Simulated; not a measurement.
# Ni2Ga, PBE: a self-consistent calculation at fixed positions

Program: an electronic-structure code (development build), plane waves with its own PAW datasets. The cell is a crystal's, with a point defect. It was generated, and needn't be a real material.

## Input

Lengths are in Å, energies in eV and positions fractional. Keys for the starting density, mixing and convergence are left out.

```yaml
crystal:
  lattice:
    - [0.074964, 2.978483, 2.981325]
    - [3.024491, 0.011458, 3.044831]
    - [2.981971, 2.999469, 0.053979]
  atoms:
    - { symbol: Ni, position: [0.166162, 0.332044, 0.202908] }
    - { symbol: Ni, position: [0.77239, 0.743112, 0.800923] }
    - { symbol: Ga, position: [0.928404, 0.027648, 0.090475] }
kpoints:
  mp_grid: { grid: [5, 5, 5], shift: [0.5, 0.5, 0.0] }
magnetization:
  spin_polarized: false
scf:
  occupations: { method: fermi_dirac }
  lower_state_search: "off"
hamiltonian:
  pseudopotentials: { kind: paw }
  xc: pbe
basis:
  ecutwfc: 420
```

## Result

- Free energy: -15461.4932 eV per cell, -5153.8311 eV per atom (its zero depends on the PAW datasets)
- Energy extrapolated to zero smearing: -15461.4523 eV per cell
- Valence electrons: 49
- k-points at the start of the run: 63
- Spin: not polarised

Electrons near each atom are the smooth valence density's integral over a sphere (radii in Å: Ni 1.38, Ga 1.40). The spheres may overlap, only waves up to 11 Å⁻¹ are summed, and the values aren't ionic charges.

| Atom | Electrons |
|---|---|
| Ni 1 | 17.46 |
| Ni 2 | 17.42 |
| Ga 3 | 12.16 |

Long-wave Fourier components of the smooth valence density, as its integral over the cell times exp(-iG·r), in electrons:

| h k l | d, Å | Re | Im |
|---|---|---|---|
| 1 1 1 | 3.493 | -1.01 | -2.25 |
| 0 1 0 | 3.475 | 1.76 | 0.20 |
| 0 0 1 | 3.409 | 16.9 | -5.31 |
| 1 0 0 | 3.377 | 17.9 | 5.99 |
| 1 1 0 | 2.984 | -18.3 | 3.64 |
| 1 0 1 | 2.983 | -12.3 | -5.00 |
| 0 1 1 | 2.964 | -19.5 | 0.50 |
| 1 2 1 | 2.146 | 27.6 | -9.58 |
| 1 1 2 | 2.114 | 21.8 | -6.61 |
| 0 1 -1 | 2.114 | 24.4 | -1.29 |
| 2 1 1 | 2.106 | 23.7 | 3.42 |
| 1 -1 0 | 2.091 | 22.0 | 11.6 |
| 1 0 -1 | 2.063 | 24.8 | 10.5 |
| 2 2 1 | 1.818 | 14.2 | -0.84 |

This state isn't known to be the ground state.
